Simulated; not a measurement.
# AmO2, PBE +U: a self-consistent calculation at fixed positions

Program: an electronic-structure code (development build), plane waves with its own PAW datasets. The cell is a known structure type with other elements put in, at an estimated volume. It was generated, and needn't be a real material.

## Input

Lengths are in Å, energies in eV and positions fractional. Keys for the starting density, mixing and convergence are left out.

```yaml
crystal:
  lattice:
    - [0.0, 2.68869562, 2.68869562]
    - [2.68869562, 0.0, 2.68869562]
    - [2.68869562, 2.68869562, 0.0]
  atoms:
    - { symbol: Am, position: [0.0, 0.0, 0.0], spin: 5.0 }
    - { symbol: O, position: [0.25, 0.25, 0.25] }
    - { symbol: O, position: [0.75, 0.75, 0.75] }
kpoints:
  mp_grid: { grid: [6, 6, 6], shift: [0.0, 0.0, 0.0] }
magnetization:
  spin_polarized: true
scf:
  occupations: { method: fermi_dirac }
hamiltonian:
  pseudopotentials: { kind: paw }
  xc: pbe
  hubbard:
    projectors: all-electron-ortho-atomic
    sites: [{ species: Am, l: f, u_eff: 5.33 }]
basis:
  ecutwfc: 420
```

## Result

- Free energy: -16751.3286 eV per cell, -5583.7762 eV per atom (its zero depends on the PAW datasets)
- Energy extrapolated to zero smearing: -16751.3048 eV per cell
- Valence electrons: 29
- k-points at the start of the run: 16
- Spin: collinear
- Total spin moment of the cell: about 5.0 μB

Electrons near each atom are the smooth valence density's integral over a sphere (radii in Å: Am 1.40, O 0.95). The spheres may overlap, only waves up to 11 Å⁻¹ are summed, and the values aren't ionic charges. The spin moments are the program's own, from other spheres that don't overlap.

| Atom | Electrons | Spin moment, μB |
|---|---|---|
| Am 1 | 14.47 | 5.14 |
| O 2 | 5.69 | -0.35 |
| O 3 | 5.69 | -0.35 |

Eigenvalues of the Hubbard occupation matrices (spin up; spin down):

- Am 1 5f: 0.15 0.91 0.91 0.91 0.99 0.99 0.99; 0.01 0.01 0.01 0.02 0.02 0.02 0.07

Long-wave Fourier components of the smooth valence density, as the integral over the cell of the density times exp(-iG·r), in electrons:

| h k l | d, Å | Re | Im |
|---|---|---|---|
| 0 0 1 | 3.105 | 8.93 | 0.00 |
| 0 1 0 | 3.105 | 8.93 | 0.00 |
| 1 0 0 | 3.105 | 8.93 | 0.00 |
| 1 1 1 | 3.105 | 8.93 | 0.00 |
| 0 1 1 | 2.689 | -0.84 | 0.00 |
| 1 0 1 | 2.689 | -0.84 | 0.00 |
| 1 1 0 | 2.689 | -0.84 | 0.00 |
| 1 2 1 | 1.901 | 9.71 | 0.00 |
| 2 1 1 | 1.901 | 9.71 | 0.00 |
| 0 1 -1 | 1.901 | 9.71 | 0.00 |
| 1 0 -1 | 1.901 | 9.71 | 0.00 |
| 1 1 2 | 1.901 | 9.71 | 0.00 |
| 1 -1 0 | 1.901 | 9.71 | 0.00 |
| 0 1 2 | 1.621 | 2.68 | 0.00 |

This state isn't known to be the ground state. An open f shell has many self-consistent states, and a run often ends in a higher one.
